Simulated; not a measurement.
# O6PtNa2H6, r2SCAN: a self-consistent calculation at fixed positions

Program: an electronic-structure code (development build), plane waves with its own PAW datasets. The cell is a slab in vacuum. It was generated, and needn't be a real material.

## Input

Lengths are in Å, energies in eV and positions fractional. Keys for the starting density, mixing and convergence are left out.

```yaml
crystal:
  lattice:
    - [4.735131, 0.0, 0.0]
    - [-0.142242, -5.824728, 0.0]
    - [0.0, 0.0, 21.34552247]
  atoms:
    - { symbol: O, position: [0.786151, 0.626653, 0.53370697] }
    - { symbol: O, position: [0.753101, 0.078311, 0.43507795] }
    - { symbol: O, position: [0.810781, 0.17897, 0.59089144] }
    - { symbol: O, position: [0.268879, 0.798021, 0.42430818] }
    - { symbol: O, position: [0.316678, 0.361608, 0.5260839] }
    - { symbol: O, position: [0.32336, 0.758786, 0.60179002] }
    - { symbol: Pt, position: [0.060735, 0.47311, 0.59911923] }
    - { symbol: Na, position: [0.024977, 0.472598, 0.44476781] }
    - { symbol: Na, position: [0.049038, 0.963524, 0.52151664] }
    - { symbol: H, position: [0.654249, 0.715809, 0.55152299] }
    - { symbol: H, position: [0.620121, 0.991203, 0.44693551] }
    - { symbol: H, position: [0.641547, 0.20351, 0.55932283] }
    - { symbol: H, position: [0.410311, 0.691966, 0.40728152] }
    - { symbol: H, position: [0.454829, 0.438455, 0.5163833] }
    - { symbol: H, position: [0.413327, 0.22625, 0.39820998] }
kpoints:
  mp_grid: { grid: [4, 3, 1], shift: [0.0, 0.5, 0.0] }
magnetization:
  spin_polarized: false
scf:
  occupations: { method: cold, width: 0.0118 }
  lower_state_search: "off"
hamiltonian:
  pseudopotentials: { kind: paw }
  xc: r2scan
efield:
  axis: 3
  dipole_correction: true
  amplitude: 0.176
basis:
  ecutwfc: 500
```

## Result

- Free energy: -19009.4549 eV per cell, -1267.2970 eV per atom (its zero depends on the PAW datasets)
- Energy extrapolated to zero smearing: -19009.4548 eV per cell
- Valence electrons: 78
- k-points at the start of the run: 7
- Spin: not polarised

Electrons near each atom are the smooth valence density's integral over a sphere (radii in Å: O 0.95, Pt 1.40, Na 1.40, H 0.66). The spheres may overlap, only waves up to 11 Å⁻¹ are summed, and the values aren't ionic charges.

| Atom | Electrons |
|---|---|
| O 1 | 5.85 |
| O 2 | 5.78 |
| O 3 | 5.71 |
| O 4 | 5.71 |
| O 5 | 5.95 |
| O 6 | 5.42 |
| Pt 7 | 16.74 |
| Na 8 | 8.34 |
| Na 9 | 8.39 |
| H 10 | 1.23 |
| H 11 | 1.47 |
| H 12 | 0.85 |
| H 13 | 1.01 |
| H 14 | 1.58 |
| H 15 | 0.38 |

Long-wave Fourier components of the smooth valence density, as its integral over the cell times exp(-iG·r), in electrons:

| h k l | d, Å | Re | Im |
|---|---|---|---|
| 0 0 1 | 21.346 | -69.4 | 11.8 |
| 0 0 2 | 10.673 | 46.8 | -18.2 |
| 0 0 3 | 7.115 | -18.5 | 16.9 |
| 0 1 0 | 5.825 | -13.0 | 0.75 |
| 0 1 1 | 5.619 | 12.2 | -8.46 |
| 0 1 -1 | 5.619 | 9.19 | 7.31 |
| 0 0 4 | 5.336 | -6.05 | -9.33 |
| 0 1 2 | 5.113 | -7.45 | 12.5 |
| 0 1 -2 | 5.113 | -2.35 | -12.2 |
| 1 0 0 | 4.734 | 22.9 | -7.67 |
| 1 0 1 | 4.621 | -18.5 | 12.5 |
| 1 0 -1 | 4.621 | -22.2 | -0.03 |
| 0 1 3 | 4.507 | 0.95 | -11.5 |
| 0 1 -3 | 4.507 | -4.66 | 12.1 |

This state isn't known to be the ground state.
